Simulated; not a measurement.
# TiSi2V2, a composed functional: a self-consistent calculation at fixed positions

Program: an electronic-structure code (development build), plane waves with its own PAW datasets. The cell is a known structure type with other elements put in, at an estimated volume. It was generated, and needn't be a real material.

## Input

Lengths are in Å, energies in eV and positions fractional. Keys for the starting density, mixing and convergence are left out.

```yaml
crystal:
  lattice:
    - [0.0, 3.80627291, 0.0]
    - [3.80627291, 0.0, 0.0]
    - [1.90313646, 1.90313646, -4.91262908]
  atoms:
    - { symbol: Ti, position: [0.0, 0.0, 0.0] }
    - { symbol: Si, position: [0.38, 0.38, 0.24] }
    - { symbol: Si, position: [0.62, 0.62, 0.76] }
    - { symbol: V, position: [0.75, 0.25, 0.5] }
    - { symbol: V, position: [0.25, 0.75, 0.5] }
kpoints:
  mp_grid: { grid: [5, 5, 4], shift: [0.0, 0.0, 0.0] }
magnetization:
  spin_polarized: false
scf:
  occupations: { method: fermi_dirac }
  lower_state_search: "off"
hamiltonian:
  pseudopotentials: { kind: paw }
  xc: { exchange: pbe, correlation: pbe }
basis:
  ecutwfc: 420
```

## Result

- Free energy: -9597.0309 eV per cell, -1919.4062 eV per atom (its zero depends on the PAW datasets)
- Energy extrapolated to zero smearing: -9596.9799 eV per cell
- Valence electrons: 46
- k-points at the start of the run: 33
- Spin: not polarised

Electrons near each atom are the smooth valence density's integral over a sphere (radii in Å: Ti 1.40, Si 1.40, V 1.40). The spheres may overlap, only waves up to 11 Å⁻¹ are summed, and the values aren't ionic charges.

| Atom | Electrons |
|---|---|
| Ti 1 | 10.64 |
| Si 2 | 4.13 |
| Si 3 | 4.13 |
| V 4 | 12.85 |
| V 5 | 12.85 |

Long-wave Fourier components of the smooth valence density, as its integral over the cell times exp(-iG·r), in electrons:

| h k l | d, Å | Re | Im |
|---|---|---|---|
| 0 0 1 | 4.913 | -11.8 | 0.00 |
| 0 1 0 | 3.549 | 5.79 | 0.00 |
| 0 1 1 | 3.549 | 5.79 | 0.00 |
| 1 0 0 | 3.549 | 5.79 | 0.00 |
| 1 0 1 | 3.549 | 5.79 | 0.00 |
| 1 1 1 | 2.691 | -7.18 | 0.00 |
| 1 -1 0 | 2.691 | -7.18 | 0.00 |
| 0 1 2 | 2.483 | 6.86 | 0.00 |
| 1 0 2 | 2.483 | 6.86 | 0.00 |
| 0 1 -1 | 2.483 | 6.86 | 0.00 |
| 1 0 -1 | 2.483 | 6.86 | 0.00 |
| 0 0 2 | 2.456 | 19.0 | 0.00 |
| 1 -1 1 | 2.360 | 19.4 | 0.00 |
| 1 -1 -1 | 2.360 | 19.4 | 0.00 |

This state isn't known to be the ground state.
